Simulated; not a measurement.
# IrLuSr2O6, r2SCAN: a self-consistent calculation at fixed positions

Program: an electronic-structure code (development build), plane waves with its own PAW datasets. The cell is a known structure type with other elements put in, at an estimated volume. It was generated, and needn't be a real material.

## Input

Lengths are in Å, energies in eV and positions fractional. Keys for the starting density, mixing and convergence are left out.

```yaml
crystal:
  lattice:
    - [0.0, 4.18012665, 4.18012665]
    - [4.18012665, 0.0, 4.18012665]
    - [4.18012665, 4.18012665, 0.0]
  atoms:
    - { symbol: Ir, position: [0.0, 0.0, 0.0], spin: 4.0 }
    - { symbol: Lu, position: [0.5, 0.5, 0.5] }
    - { symbol: Sr, position: [0.25, 0.25, 0.25] }
    - { symbol: Sr, position: [0.75, 0.75, 0.75] }
    - { symbol: O, position: [0.763149922, 0.236850078, 0.236850078] }
    - { symbol: O, position: [0.236850078, 0.763149922, 0.763149922] }
    - { symbol: O, position: [0.236850078, 0.763149922, 0.236850078] }
    - { symbol: O, position: [0.763149922, 0.236850078, 0.763149922] }
    - { symbol: O, position: [0.236850078, 0.236850078, 0.763149922] }
    - { symbol: O, position: [0.763149922, 0.763149922, 0.236850078] }
kpoints:
  mp_grid: { grid: [4, 4, 4], shift: [0.0, 0.0, 0.0] }
magnetization:
  spin_polarized: true
scf:
  occupations: { method: fermi_dirac, width: 0.0739 }
hamiltonian:
  pseudopotentials: { kind: paw }
  xc: r2scan
basis:
  ecutwfc: 500
```

## Result

- Free energy: -37224.1805 eV per cell, -3722.4180 eV per atom (its zero depends on the PAW datasets)
- Energy extrapolated to zero smearing: -37224.1548 eV per cell
- Valence electrons: 98
- k-points at the start of the run: 8
- Spin: collinear
- Total spin moment of the cell: about 2.0 μB

Electrons near each atom are the smooth valence density's integral over a sphere (radii in Å: Ir 1.40, Lu 1.40, Sr 1.40, O 0.95). The spheres may overlap, only waves up to 11 Å⁻¹ are summed, and the values aren't ionic charges. The spin moments are the program's own, from other spheres that don't overlap.

| Atom | Electrons | Spin moment, μB |
|---|---|---|
| Ir 1 | 16.49 | 0.86 |
| Lu 2 | 23.16 | 0.00 |
| Sr 3 | 7.92 | 0.00 |
| Sr 4 | 7.92 | 0.00 |
| O 5 | 5.71 | 0.12 |
| O 6 | 5.71 | 0.12 |
| O 7 | 5.71 | 0.12 |
| O 8 | 5.71 | 0.12 |
| O 9 | 5.71 | 0.12 |
| O 10 | 5.71 | 0.12 |

Long-wave Fourier components of the smooth valence density, as the integral over the cell of the density times exp(-iG·r), in electrons:

| h k l | d, Å | Re | Im |
|---|---|---|---|
| 0 0 1 | 4.827 | -5.02 | 0.00 |
| 0 1 0 | 4.827 | -5.02 | 0.00 |
| 1 0 0 | 4.827 | -5.02 | 0.00 |
| 1 1 1 | 4.827 | -5.02 | 0.00 |
| 0 1 1 | 4.180 | 30.5 | 0.00 |
| 1 0 1 | 4.180 | 30.5 | 0.00 |
| 1 1 0 | 4.180 | 30.5 | 0.00 |
| 0 1 -1 | 2.956 | 26.9 | 0.00 |
| 1 0 -1 | 2.956 | 26.9 | 0.00 |
| 1 1 2 | 2.956 | 26.9 | 0.00 |
| 1 2 1 | 2.956 | 26.9 | 0.00 |
| 1 -1 0 | 2.956 | 26.9 | 0.00 |
| 2 1 1 | 2.956 | 26.9 | 0.00 |
| 0 1 2 | 2.521 | -7.99 | 0.00 |

This state isn't known to be the ground state.
